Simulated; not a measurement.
# Ba2CaWO6, PBE: a self-consistent calculation at fixed positions

Program: an electronic-structure code (development build), plane waves with its own PAW datasets. The cell matches entry 1563079 of the Crystallography Open Database, at 1.021 times its volume per atom.

## Input

Lengths are in Å, energies in eV and positions fractional. Keys for the starting density, mixing and convergence are left out.

```yaml
crystal:
  lattice:
    - [0.0, 5.978513, 0.0]
    - [5.978513, 0.0, 0.0]
    - [2.989257, 2.989257, -4.229838]
  atoms:
    - { symbol: Ba, position: [0.75, 0.25, 0.5] }
    - { symbol: Ba, position: [0.25, 0.75, 0.5] }
    - { symbol: Ca, position: [0.0, 0.0, 0.0] }
    - { symbol: W, position: [0.5, 0.5, 0.0] }
    - { symbol: O, position: [0.2733, 0.2733, 0.4534] }
    - { symbol: O, position: [0.7267, 0.7267, 0.5466] }
    - { symbol: O, position: [0.2793, 0.26188, 0.0] }
    - { symbol: O, position: [0.26188, 0.7207, 0.0] }
    - { symbol: O, position: [0.7207, 0.73812, 0.0] }
    - { symbol: O, position: [0.73812, 0.2793, 0.0] }
kpoints:
  mp_grid: { grid: [4, 4, 4], shift: [0.0, 0.0, 0.0] }
magnetization:
  spin_polarized: false
scf:
  occupations: { method: fermi_dirac }
  lower_state_search: "off"
hamiltonian:
  pseudopotentials: { kind: paw }
  xc: pbe
basis:
  ecutwfc: 420
```

## Result

- Free energy: -27518.6285 eV per cell, -2751.8628 eV per atom (its zero depends on the PAW datasets)
- Energy extrapolated to zero smearing: -27518.6285 eV per cell
- Valence electrons: 80
- k-points at the start of the run: 14
- Spin: not polarised

Electrons near each atom are the smooth valence density's integral over a sphere (radii in Å: Ba 1.40, Ca 1.40, W 1.40, O 0.95). The spheres may overlap, only waves up to 11 Å⁻¹ are summed, and the values aren't ionic charges.

| Atom | Electrons |
|---|---|
| Ba 1 | 7.34 |
| Ba 2 | 7.34 |
| Ca 3 | 8.76 |
| W 4 | 13.41 |
| O 5 | 5.73 |
| O 6 | 5.73 |
| O 7 | 5.72 |
| O 8 | 5.72 |
| O 9 | 5.72 |
| O 10 | 5.72 |

Long-wave Fourier components of the smooth valence density, as the integral over the cell of the density times exp(-iG·r), in electrons:

| h k l | d, Å | Re | Im |
|---|---|---|---|
| 0 1 0 | 4.882 | -7.13 | 0.00 |
| 0 1 1 | 4.882 | -7.13 | 0.00 |
| 1 0 0 | 4.882 | -7.13 | 0.00 |
| 1 0 1 | 4.882 | -7.13 | 0.00 |
| 0 0 1 | 4.230 | 16.7 | 0.00 |
| 1 1 1 | 4.227 | 16.5 | 0.00 |
| 1 -1 0 | 4.227 | 16.5 | 0.00 |
| 1 1 2 | 2.990 | 11.1 | 0.00 |
| 1 1 0 | 2.990 | 11.1 | 0.00 |
| 1 -1 1 | 2.990 | 11.1 | 0.00 |
| 1 -1 -1 | 2.990 | 11.1 | 0.00 |
| 0 2 1 | 2.989 | 11.2 | 0.00 |
| 2 0 1 | 2.989 | 11.2 | 0.00 |
| 0 1 2 | 2.550 | 0.44 | 0.00 |

This state isn't known to be the ground state.
